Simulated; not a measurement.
# BaMg4H3, Hartree-Fock: a self-consistent calculation at fixed positions

Program: an electronic-structure code (development build), plane waves with its own PAW datasets. The cell is a known structure type with other elements put in, then strained and with its atoms displaced. It was generated, and needn't be a real material.

## Input

Lengths are in Å, energies in eV and positions fractional. Keys for the starting density, mixing and convergence are left out.

```yaml
crystal:
  lattice:
    - [4.335837, 0.089361, 0.072639]
    - [0.089361, 4.276088, 0.009092]
    - [0.137111, 0.017161, 8.130607]
  atoms:
    - { symbol: Ba, position: [0.018388, 0.990468, 0.977226] }
    - { symbol: Mg, position: [0.98443, 0.504279, 0.348257] }
    - { symbol: Mg, position: [0.520454, 0.009389, 0.326922] }
    - { symbol: Mg, position: [0.020227, 0.539849, 0.671128] }
    - { symbol: Mg, position: [0.473679, 0.993488, 0.676422] }
    - { symbol: H, position: [0.974654, 0.933486, 0.488979] }
    - { symbol: H, position: [0.52172, 0.436915, 0.148573] }
    - { symbol: H, position: [0.520721, 0.496834, 0.822669] }
kpoints:
  mp_grid: { grid: [3, 3, 1], shift: [0, 0, 0] }
magnetization:
  spin_polarized: false
scf:
  occupations: { method: fermi_dirac, width: 0.1095 }
hamiltonian:
  pseudopotentials: { kind: paw }
  xc: hf
basis:
  ecutwfc: 420
```

## Result

The hybrid ran on the mesh above. Its free energy and density were then corrected to a 4×4×3 mesh, by adding the change that a PBE run showed between the two meshes.

- Free energy: -13576.4587 eV per cell, -1697.0573 eV per atom (its zero depends on the PAW datasets)
- Valence electrons: 53
- k-points at the start of the run: 5
- Spin: not polarised

Electrons near each atom are the smooth valence density's integral over a sphere (radii in Å: Ba 1.40, Mg 1.40, H 0.66). The spheres may overlap, only waves up to 11 Å⁻¹ are summed, and the values aren't ionic charges.

| Atom | Electrons |
|---|---|
| Ba 1 | 7.37 |
| Mg 2 | 8.87 |
| Mg 3 | 8.84 |
| Mg 4 | 8.96 |
| Mg 5 | 8.92 |
| H 6 | 0.61 |
| H 7 | 0.54 |
| H 8 | 0.56 |

Long-wave Fourier components of the smooth valence density, as its integral over the cell times exp(-iG·r), in electrons:

| h k l | d, Å | Re | Im |
|---|---|---|---|
| 0 0 1 | 8.127 | -10.2 | 1.89 |
| 1 0 0 | 4.331 | 4.72 | -0.85 |
| 0 1 0 | 4.273 | 4.81 | 2.35 |
| 0 0 2 | 4.064 | -11.4 | 2.42 |
| 1 0 1 | 3.877 | 5.64 | 0.63 |
| 0 1 1 | 3.787 | 1.67 | -0.94 |
| 0 1 -1 | 3.777 | 6.54 | -1.55 |
| 1 0 -1 | 3.770 | -1.88 | -1.39 |
| 1 1 0 | 3.107 | -22.0 | 2.35 |
| 1 0 2 | 3.014 | 3.56 | 1.86 |
| 1 -1 0 | 2.981 | -22.4 | -3.45 |
| 0 1 2 | 2.949 | 3.62 | -0.11 |
| 0 1 -2 | 2.940 | 0.68 | -0.66 |
| 1 1 1 | 2.928 | 16.8 | -0.97 |

This state isn't known to be the ground state.
